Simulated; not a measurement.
# Al7As7, r2SCAN: a self-consistent calculation at fixed positions

Program: an electronic-structure code (development build), plane waves with its own PAW datasets. The cell is a slab in vacuum. It was generated, and needn't be a real material.

## Input

Lengths are in Å, energies in eV and positions fractional. Keys for the starting density, mixing and convergence are left out.

```yaml
crystal:
  lattice:
    - [4.049011, 0.0, 0.0]
    - [-1.356907, 6.497736, 0.0]
    - [0.0, 0.0, 22.575576]
  atoms:
    - { symbol: Al, position: [0.05102, 0.941132, 0.008942] }
    - { symbol: Al, position: [0.363592, 0.489365, 0.089587] }
    - { symbol: Al, position: [0.625715, 0.063731, 0.163455] }
    - { symbol: Al, position: [0.934225, 0.621803, 0.246425] }
    - { symbol: Al, position: [0.331584, 0.194081, 0.315406] }
    - { symbol: Al, position: [0.559455, 0.719343, 0.397947] }
    - { symbol: Al, position: [0.865977, 0.289153, 0.476529] }
    - { symbol: As, position: [0.492632, 0.866682, 0.064683] }
    - { symbol: As, position: [0.821979, 0.410161, 0.145121] }
    - { symbol: As, position: [0.160924, 0.963375, 0.22627] }
    - { symbol: As, position: [0.441914, 0.520008, 0.295766] }
    - { symbol: As, position: [0.764579, 0.104666, 0.372583] }
    - { symbol: As, position: [0.067263, 0.652166, 0.453292] }
    - { symbol: As, position: [0.344329, 0.173262, 0.531684] }
kpoints:
  mp_grid: { grid: [5, 3, 1], shift: [0.0, 0.0, 0.0] }
magnetization:
  spin_polarized: false
scf:
  occupations: { method: fermi_dirac }
  lower_state_search: "off"
hamiltonian:
  pseudopotentials: { kind: paw }
  xc: r2scan
basis:
  ecutwfc: 500
```

## Result

- Free energy: -37834.9037 eV per cell, -2702.4931 eV per atom (its zero depends on the PAW datasets)
- Energy extrapolated to zero smearing: -37834.7974 eV per cell
- Valence electrons: 126
- k-points at the start of the run: 8
- Spin: not polarised

Electrons near each atom are the smooth valence density's integral over a sphere (radii in Å: Al 1.40, As 1.40). The spheres may overlap, only waves up to 11 Å⁻¹ are summed, and the values aren't ionic charges.

| Atom | Electrons |
|---|---|
| Al 1 | 1.88 |
| Al 2 | 1.98 |
| Al 3 | 2.15 |
| Al 4 | 2.26 |
| Al 5 | 2.41 |
| Al 6 | 2.07 |
| Al 7 | 2.08 |
| As 8 | 14.29 |
| As 9 | 14.34 |
| As 10 | 14.35 |
| As 11 | 14.51 |
| As 12 | 14.23 |
| As 13 | 14.17 |
| As 14 | 13.85 |

Long-wave Fourier components of the smooth valence density, as its integral over the cell times exp(-iG·r), in electrons:

| h k l | d, Å | Re | Im |
|---|---|---|---|
| 0 0 1 | 22.576 | -17.9 | -70.5 |
| 0 0 2 | 11.288 | 6.65 | -3.93 |
| 0 0 3 | 7.525 | -13.1 | -12.1 |
| 0 1 0 | 6.498 | 6.84 | -2.34 |
| 0 1 1 | 6.244 | 4.95 | 14.5 |
| 0 1 -1 | 6.244 | 0.13 | 11.3 |
| 0 0 4 | 5.644 | 6.34 | -9.38 |
| 0 1 2 | 5.631 | 4.49 | -0.36 |
| 0 1 -2 | 5.631 | 9.65 | 5.02 |
| 0 1 3 | 4.918 | 18.0 | 10.1 |
| 0 1 -3 | 4.918 | -5.64 | 5.70 |
| 0 0 5 | 4.515 | -11.3 | -3.31 |
| 0 1 4 | 4.261 | -0.64 | 5.79 |
| 0 1 -4 | 4.261 | 11.2 | 17.1 |

This state isn't known to be the ground state.
